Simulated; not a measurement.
# O6Ti2Hg2, r2SCAN: a self-consistent calculation at fixed positions

Program: an electronic-structure code (development build), plane waves with its own PAW datasets. The cell is strained, with displaced atoms. It was generated, and needn't be a real material.

## Input

Lengths are in Å, energies in eV and positions fractional. Keys for the starting density, mixing and convergence are left out.

```yaml
crystal:
  lattice:
    - [2.828892, 4.884991, 0.018592]
    - [-2.621803, 4.765428, 0.036561]
    - [-2.705983, 1.575467, 4.643399]
  atoms:
    - { symbol: O, position: [0.687466, 0.100985, 0.71627] }
    - { symbol: O, position: [0.291093, 0.926443, 0.740163] }
    - { symbol: O, position: [0.795348, 0.5395, 0.693288] }
    - { symbol: O, position: [0.735962, 0.102132, 0.257673] }
    - { symbol: O, position: [0.354062, 0.914998, 0.278555] }
    - { symbol: O, position: [0.166528, 0.492668, 0.228905] }
    - { symbol: Ti, position: [0.983923, 0.037822, 0.033704] }
    - { symbol: Ti, position: [0.520971, 0.975107, 0.499897] }
    - { symbol: Hg, position: [0.254033, 0.476939, 0.750593] }
    - { symbol: Hg, position: [0.737331, 0.502387, 0.218048] }
kpoints:
  mp_grid: { grid: [4, 5, 4], shift: [0.0, 0.0, 0.5] }
magnetization:
  spin_polarized: false
scf:
  occupations: { method: fermi_dirac, width: 0.0848 }
  lower_state_search: "off"
hamiltonian:
  pseudopotentials: { kind: paw }
  xc: r2scan
basis:
  ecutwfc: 500
```

## Result

- Free energy: -36078.1759 eV per cell, -3607.8176 eV per atom (its zero depends on the PAW datasets)
- Energy extrapolated to zero smearing: -36078.1758 eV per cell
- Valence electrons: 100
- k-points at the start of the run: 40
- Spin: not polarised

Electrons near each atom are the smooth valence density's integral over a sphere (radii in Å: O 0.95, Ti 1.40, Hg 1.40). The spheres may overlap, only waves up to 11 Å⁻¹ are summed, and the values aren't ionic charges.

| Atom | Electrons |
|---|---|
| O 1 | 5.60 |
| O 2 | 5.63 |
| O 3 | 5.80 |
| O 4 | 5.78 |
| O 5 | 5.74 |
| O 6 | 5.59 |
| Ti 7 | 11.06 |
| Ti 8 | 12.73 |
| Hg 9 | 18.32 |
| Hg 10 | 18.48 |

Long-wave Fourier components of the smooth valence density, as its integral over the cell times exp(-iG·r), in electrons:

| h k l | d, Å | Re | Im |
|---|---|---|---|
| 0 0 1 | 4.625 | -0.87 | -1.84 |
| 1 0 0 | 4.564 | -4.68 | 3.34 |
| 1 1 0 | 4.538 | -2.11 | -2.47 |
| 0 1 1 | 4.430 | -3.93 | -4.96 |
| 1 1 1 | 3.981 | -4.64 | -5.73 |
| 1 0 -1 | 3.966 | -4.68 | 2.09 |
| 0 1 0 | 3.846 | -5.78 | -2.70 |
| 2 1 0 | 2.822 | 26.5 | 7.12 |
| 1 0 1 | 2.818 | 30.9 | -1.59 |
| 1 1 -1 | 2.800 | 30.3 | 1.95 |
| 0 1 2 | 2.797 | 27.1 | 6.87 |
| 1 -1 -1 | 2.723 | 26.0 | -1.89 |
| 1 2 1 | 2.717 | 24.3 | 2.75 |
| 1 1 2 | 2.417 | -3.36 | -2.88 |

This state isn't known to be the ground state.
